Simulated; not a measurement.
# Os2YSi2, PBE: a self-consistent calculation at fixed positions

Program: an electronic-structure code (development build), plane waves with its own PAW datasets. The cell is a crystal's, with a point defect. It was generated, and needn't be a real material.

## Input

Lengths are in Å, energies in eV and positions fractional. Keys for the starting density, mixing and convergence are left out.

```yaml
crystal:
  lattice:
    - [0.014317, 4.079328, 0.012945]
    - [4.125748, 0.014317, 0.009148]
    - [2.059403, 2.031782, -4.645651]
  atoms:
    - { symbol: Os, position: [0.754808, 0.253346, 0.488159] }
    - { symbol: Os, position: [0.253072, 0.751037, 0.493692] }
    - { symbol: "Y", position: [0.999902, 0.00882, 0.003018] }
    - { symbol: Si, position: [0.36853, 0.374352, 0.247427] }
    - { symbol: Si, position: [0.624634, 0.623658, 0.743569] }
kpoints:
  mp_grid: { grid: [5, 5, 4], shift: [0.5, 0.0, 0.5] }
magnetization:
  spin_polarized: false
scf:
  occupations: { method: fermi_dirac, width: 0.0182 }
  lower_state_search: "off"
hamiltonian:
  pseudopotentials: { kind: paw }
  xc: pbe
basis:
  ecutwfc: 420
```

## Result

- Free energy: -27892.5975 eV per cell, -5578.5195 eV per atom (its zero depends on the PAW datasets)
- Energy extrapolated to zero smearing: -27892.5950 eV per cell
- Valence electrons: 51
- k-points at the start of the run: 50
- Spin: not polarised

Electrons near each atom are the smooth valence density's integral over a sphere (radii in Å: Os 1.40, Y 1.40, Si 1.40). The spheres may overlap, only waves up to 11 Å⁻¹ are summed, and the values aren't ionic charges.

| Atom | Electrons |
|---|---|
| Os 1 | 15.31 |
| Os 2 | 15.30 |
| Y 3 | 8.97 |
| Si 4 | 4.43 |
| Si 5 | 4.33 |

Long-wave Fourier components of the smooth valence density, as its integral over the cell times exp(-iG·r), in electrons:

| h k l | d, Å | Re | Im |
|---|---|---|---|
| 0 0 1 | 4.657 | -17.4 | -1.59 |
| 0 1 0 | 3.778 | 3.88 | -0.39 |
| 0 1 1 | 3.766 | 3.85 | -0.60 |
| 1 0 0 | 3.745 | 4.22 | -0.06 |
| 1 0 1 | 3.728 | 4.29 | -0.24 |
| 1 1 1 | 2.911 | -10.6 | -0.58 |
| 1 -1 0 | 2.891 | -10.5 | 0.52 |
| 0 1 -1 | 2.486 | 5.27 | -0.19 |
| 1 0 -1 | 2.478 | 4.55 | 0.10 |
| 1 1 0 | 2.477 | 18.5 | -0.79 |
| 0 1 2 | 2.475 | 5.26 | -0.28 |
| 1 0 2 | 2.463 | 4.38 | -0.12 |
| 1 1 2 | 2.460 | 18.2 | 0.70 |
| 1 -1 -1 | 2.458 | 18.2 | -0.68 |

This state isn't known to be the ground state.
